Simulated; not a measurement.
# Ga2Pt, r2SCAN: a self-consistent calculation at fixed positions

Program: an electronic-structure code (development build), plane waves with its own PAW datasets. The cell is a known structure type with other elements put in, at an estimated volume. It was generated, and needn't be a real material.

## Input

Lengths are in Å, energies in eV and positions fractional. Keys for the starting density, mixing and convergence are left out.

```yaml
crystal:
  lattice:
    - [4.24052, 0.0, 0.0]
    - [0.0, 4.24052, 0.0]
    - [0.0, 0.0, 2.63551]
  atoms:
    - { symbol: Ga, position: [0.0, 0.5, 0.5] }
    - { symbol: Ga, position: [0.5, 0.0, 0.5] }
    - { symbol: Pt, position: [0.0, 0.0, 0.0] }
kpoints:
  mp_grid: { grid: [4, 4, 7], shift: [0.5, 0.5, 0.0] }
magnetization:
  spin_polarized: false
scf:
  occupations: { method: fermi_dirac }
  lower_state_search: "off"
hamiltonian:
  pseudopotentials: { kind: paw }
  xc: r2scan
basis:
  ecutwfc: 500
```

## Result

- Free energy: -20117.6886 eV per cell, -6705.8962 eV per atom (its zero depends on the PAW datasets)
- Energy extrapolated to zero smearing: -20117.6573 eV per cell
- Valence electrons: 44
- k-points at the start of the run: 12
- Spin: not polarised

Electrons near each atom are the smooth valence density's integral over a sphere (radii in Å: Ga 1.40, Pt 1.40). The spheres may overlap, only waves up to 11 Å⁻¹ are summed, and the values aren't ionic charges.

| Atom | Electrons |
|---|---|
| Ga 1 | 12.43 |
| Ga 2 | 12.43 |
| Pt 3 | 17.63 |

Long-wave Fourier components of the smooth valence density, as its integral over the cell times exp(-iG·r), in electrons:

| h k l | d, Å | Re | Im |
|---|---|---|---|
| 0 1 0 | 4.240 | 13.8 | 0.00 |
| 1 0 0 | 4.240 | 13.8 | 0.00 |
| 1 1 0 | 2.998 | -7.26 | 0.00 |
| 1 -1 0 | 2.998 | -7.26 | 0.00 |
| 0 0 1 | 2.635 | -7.15 | 0.00 |
| 0 1 1 | 2.238 | 7.64 | 0.00 |
| 0 1 -1 | 2.238 | 7.64 | 0.00 |
| 1 0 1 | 2.238 | 7.64 | 0.00 |
| 1 0 -1 | 2.238 | 7.64 | 0.00 |
| 0 2 0 | 2.120 | 21.5 | 0.00 |
| 2 0 0 | 2.120 | 21.5 | 0.00 |
| 1 1 1 | 1.980 | 20.0 | 0.00 |
| 1 1 -1 | 1.980 | 20.0 | 0.00 |
| 1 -1 1 | 1.980 | 20.0 | 0.00 |

This state isn't known to be the ground state.
